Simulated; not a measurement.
# Ti8Se8S, PBE: a self-consistent calculation at fixed positions

Program: an electronic-structure code (development build), plane waves with its own PAW datasets. The cell is a crystal's, with a point defect. It was generated, and needn't be a real material.

## Input

Lengths are in Å, energies in eV and positions fractional. Keys for the starting density, mixing and convergence are left out.

```yaml
crystal:
  lattice:
    - [5.350309, 3.219727, -0.165426]
    - [-3.586771, 6.473919, 0.131536]
    - [3.369796, 0.007469, 6.385286]
  atoms:
    - { symbol: Ti, position: [0.01279, 0.986169, 0.020104] }
    - { symbol: Ti, position: [0.00131, 0.499657, 0.00787] }
    - { symbol: Ti, position: [0.475096, 0.253069, 0.991633] }
    - { symbol: Ti, position: [0.511664, 0.740222, 0.996615] }
    - { symbol: Ti, position: [0.228612, 0.402711, 0.480725] }
    - { symbol: Ti, position: [0.236894, 0.863465, 0.502807] }
    - { symbol: Ti, position: [0.755339, 0.154272, 0.501337] }
    - { symbol: Ti, position: [0.725561, 0.610151, 0.507424] }
    - { symbol: Se, position: [0.056873, 0.300708, 0.246283] }
    - { symbol: Se, position: [0.015988, 0.814612, 0.254168] }
    - { symbol: Se, position: [0.49947, 0.056452, 0.243786] }
    - { symbol: Se, position: [0.537585, 0.583185, 0.259747] }
    - { symbol: Se, position: [0.492546, 0.458872, 0.711063] }
    - { symbol: Se, position: [0.475259, 0.937474, 0.764318] }
    - { symbol: Se, position: [0.94703, 0.217673, 0.792867] }
    - { symbol: Se, position: [0.941459, 0.652168, 0.757287] }
    - { symbol: S, position: [0.810471, 0.444113, 0.721016] }
kpoints:
  mp_grid: { grid: [3, 3, 3], shift: [0.5, 0.5, 0.5] }
magnetization:
  spin_polarized: false
scf:
  occupations: { method: gaussian, width: 0.0367 }
  lower_state_search: "off"
hamiltonian:
  pseudopotentials: { kind: paw }
  xc: pbe
total_charge: -2
basis:
  ecutwfc: 420
```

## Result

- Free energy: -64625.5424 eV per cell, -3801.5025 eV per atom (its zero depends on the PAW datasets)
- Energy extrapolated to zero smearing: -64625.5359 eV per cell
- Valence electrons: 232
- k-points at the start of the run: 14
- Spin: not polarised

Electrons near each atom are the smooth valence density's integral over a sphere (radii in Å: Ti 1.40, Se 1.40, S 1.32). The spheres may overlap, only waves up to 11 Å⁻¹ are summed, and the values aren't ionic charges.

| Atom | Electrons |
|---|---|
| Ti 1 | 11.02 |
| Ti 2 | 11.18 |
| Ti 3 | 11.03 |
| Ti 4 | 11.19 |
| Ti 5 | 11.26 |
| Ti 6 | 10.88 |
| Ti 7 | 11.03 |
| Ti 8 | 11.56 |
| Se 9 | 15.51 |
| Se 10 | 15.38 |
| Se 11 | 15.22 |
| Se 12 | 15.41 |
| Se 13 | 15.96 |
| Se 14 | 15.29 |
| Se 15 | 15.60 |
| Se 16 | 16.25 |
| S 17 | 7.31 |

Long-wave Fourier components of the smooth valence density, as its integral over the cell times exp(-iG·r), in electrons:

| h k l | d, Å | Re | Im |
|---|---|---|---|
| 0 1 0 | 7.180 | -13.7 | 0.37 |
| 0 0 1 | 6.491 | 1.03 | 2.24 |
| 1 0 0 | 5.740 | 0.74 | 6.33 |
| 0 1 -1 | 5.521 | 6.94 | 10.1 |
| 1 0 1 | 5.507 | -10.3 | -3.59 |
| 1 1 0 | 4.788 | -4.92 | -16.5 |
| 1 -1 1 | 4.556 | 3.71 | -11.3 |
| 0 1 1 | 4.325 | 11.0 | -12.7 |
| 1 -1 0 | 4.231 | -2.72 | -2.92 |
| 1 1 1 | 4.204 | -1.71 | -0.54 |
| 1 0 -1 | 3.647 | 17.5 | 0.78 |
| 0 2 0 | 3.590 | 3.82 | -0.99 |
| 1 1 -1 | 3.577 | -16.3 | -2.52 |
| 0 2 -1 | 3.521 | -4.34 | -8.63 |

This state isn't known to be the ground state.
